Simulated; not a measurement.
# Ba2ReO6Co, a composed functional: a self-consistent calculation at fixed positions

Program: an electronic-structure code (development build), plane waves with its own PAW datasets. The cell is a known structure type with other elements put in, then strained and with its atoms displaced. It was generated, and needn't be a real material.

## Input

Lengths are in Å, energies in eV and positions fractional. Keys for the starting density, mixing and convergence are left out.

```yaml
crystal:
  lattice:
    - [0.180696, 3.677564, 3.871275]
    - [4.066708, -0.033787, 4.085758]
    - [4.21507, 4.04041, -0.18215]
  atoms:
    - { symbol: Ba, position: [0.248606, 0.241291, 0.252121] }
    - { symbol: Ba, position: [0.735667, 0.751357, 0.760982] }
    - { symbol: Re, position: [0.991902, 0.006004, 0.00237] }
    - { symbol: O, position: [0.75347, 0.242832, 0.241819] }
    - { symbol: O, position: [0.240541, 0.752864, 0.244272] }
    - { symbol: O, position: [0.239084, 0.756553, 0.761961] }
    - { symbol: O, position: [0.75225, 0.237188, 0.760926] }
    - { symbol: O, position: [0.234777, 0.252581, 0.758281] }
    - { symbol: O, position: [0.764086, 0.753899, 0.24191] }
    - { symbol: Co, position: [0.498522, 0.504662, 0.499706] }
kpoints:
  mp_grid: { grid: [4, 4, 4], shift: [0.0, 0.0, 0.5] }
magnetization:
  spin_polarized: false
scf:
  occupations: { method: fermi_dirac }
  lower_state_search: "off"
hamiltonian:
  pseudopotentials: { kind: paw }
  xc: { exchange: { b88: 0.19, slater: 0.81 }, correlation: lda }
basis:
  ecutwfc: 420
```

## Result

- Free energy: -30780.4001 eV per cell, -3078.0400 eV per atom (its zero depends on the PAW datasets)
- Energy extrapolated to zero smearing: -30780.2785 eV per cell
- Valence electrons: 88
- k-points at the start of the run: 32
- Spin: not polarised

Electrons near each atom are the smooth valence density's integral over a sphere (radii in Å: Ba 1.40, Re 1.40, O 0.95, Co 1.39). The spheres may overlap, only waves up to 11 Å⁻¹ are summed, and the values aren't ionic charges.

| Atom | Electrons |
|---|---|
| Ba 1 | 7.45 |
| Ba 2 | 7.45 |
| Re 3 | 14.61 |
| O 4 | 5.70 |
| O 5 | 5.72 |
| O 6 | 5.68 |
| O 7 | 5.73 |
| O 8 | 5.67 |
| O 9 | 5.69 |
| Co 10 | 16.83 |

Long-wave Fourier components of the smooth valence density, as its integral over the cell times exp(-iG·r), in electrons:

| h k l | d, Å | Re | Im |
|---|---|---|---|
| 0 0 1 | 4.884 | -1.26 | -0.22 |
| 0 1 0 | 4.641 | -2.13 | 0.06 |
| 1 1 1 | 4.590 | -2.24 | 0.26 |
| 1 0 0 | 4.315 | -2.37 | 0.38 |
| 1 1 0 | 4.054 | 24.0 | 0.06 |
| 0 1 1 | 4.040 | 24.0 | -0.69 |
| 1 0 1 | 3.852 | 23.9 | 0.51 |
| 0 1 -1 | 2.943 | 18.1 | -0.26 |
| 1 1 2 | 2.912 | 18.0 | -0.75 |
| 1 2 1 | 2.882 | 17.5 | 0.25 |
| 1 0 -1 | 2.841 | 17.3 | 1.14 |
| 1 -1 0 | 2.678 | 16.0 | 1.32 |
| 2 1 1 | 2.662 | 15.9 | 0.59 |
| 1 1 -1 | 2.515 | -5.13 | 0.49 |

This state isn't known to be the ground state.
